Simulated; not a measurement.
# S4Cu2Sc2, r2SCAN: a self-consistent calculation at fixed positions

Program: an electronic-structure code (development build), plane waves with its own PAW datasets. The cell matches entry 1527295 of the Crystallography Open Database, at 1.035 times its volume per atom.

## Input

Lengths are in Å, energies in eV and positions fractional. Keys for the starting density, mixing and convergence are left out.

```yaml
crystal:
  lattice:
    - [3.77668596, 0.0, 6.16886695]
    - [-1.88834298, 3.27070331, 0.0]
    - [3.77668596, 0.0, -6.16886695]
  atoms:
    - { symbol: S, position: [0.05465, 0.6667, 0.27865] }
    - { symbol: S, position: [0.55465, 0.6667, 0.77865] }
    - { symbol: S, position: [0.46045, 0.3333, 0.20625] }
    - { symbol: S, position: [0.96045, 0.3333, 0.70625] }
    - { symbol: Cu, position: [0.37295, 0.6667, 0.96035] }
    - { symbol: Cu, position: [0.87295, 0.6667, 0.46035] }
    - { symbol: Sc, position: [0.0, 0.0, 0.0] }
    - { symbol: Sc, position: [0.5, 0.0, 0.5] }
kpoints:
  mp_grid: { grid: [3, 6, 3], shift: [0.0, 0.5, 0.0] }
magnetization:
  spin_polarized: true
scf:
  occupations: { method: gaussian, width: 0.1403 }
hamiltonian:
  pseudopotentials: { kind: paw }
  xc: r2scan
basis:
  ecutwfc: 500
```

## Result

- Free energy: -21178.7781 eV per cell, -2647.3473 eV per atom (its zero depends on the PAW datasets)
- Energy extrapolated to zero smearing: -21178.7781 eV per cell
- Valence electrons: 84
- k-points at the start of the run: 27
- Spin: collinear, with every site's spin moment under 0.01 μB

Electrons near each atom are the smooth valence density's integral over a sphere (radii in Å: S 1.32, Cu 1.40, Sc 1.40). The spheres may overlap, only waves up to 11 Å⁻¹ are summed, and the values aren't ionic charges.

| Atom | Electrons |
|---|---|
| S 1 | 5.46 |
| S 2 | 5.46 |
| S 3 | 5.50 |
| S 4 | 5.50 |
| Cu 5 | 18.67 |
| Cu 6 | 18.67 |
| Sc 7 | 9.44 |
| Sc 8 | 9.44 |

Long-wave Fourier components of the smooth valence density, as its integral over the cell times exp(-iG·r), in electrons:

| h k l | d, Å | Re | Im |
|---|---|---|---|
| 1 0 -1 | 6.169 | -10.3 | -18.4 |
| 1 0 1 | 3.271 | -7.87 | -26.1 |
| 1 -1 1 | 3.271 | -7.89 | 26.1 |
| 0 1 0 | 3.271 | -7.87 | 26.1 |
| 2 0 -2 | 3.084 | 15.4 | 28.4 |
| 0 0 2 | 2.890 | 28.3 | 12.8 |
| 0 1 -2 | 2.890 | 19.5 | 27.9 |
| 2 0 0 | 2.890 | 19.5 | 27.9 |
| 2 -1 0 | 2.890 | 28.4 | -12.8 |
| 1 1 -1 | 2.890 | 28.3 | -12.8 |
| 1 -1 -1 | 2.890 | 19.5 | 27.9 |
| 1 0 -3 | 2.244 | -13.8 | -1.62 |
| 1 1 -3 | 2.244 | 26.3 | -21.5 |
| 3 0 -1 | 2.244 | 26.3 | -21.5 |

This state isn't known to be the ground state.
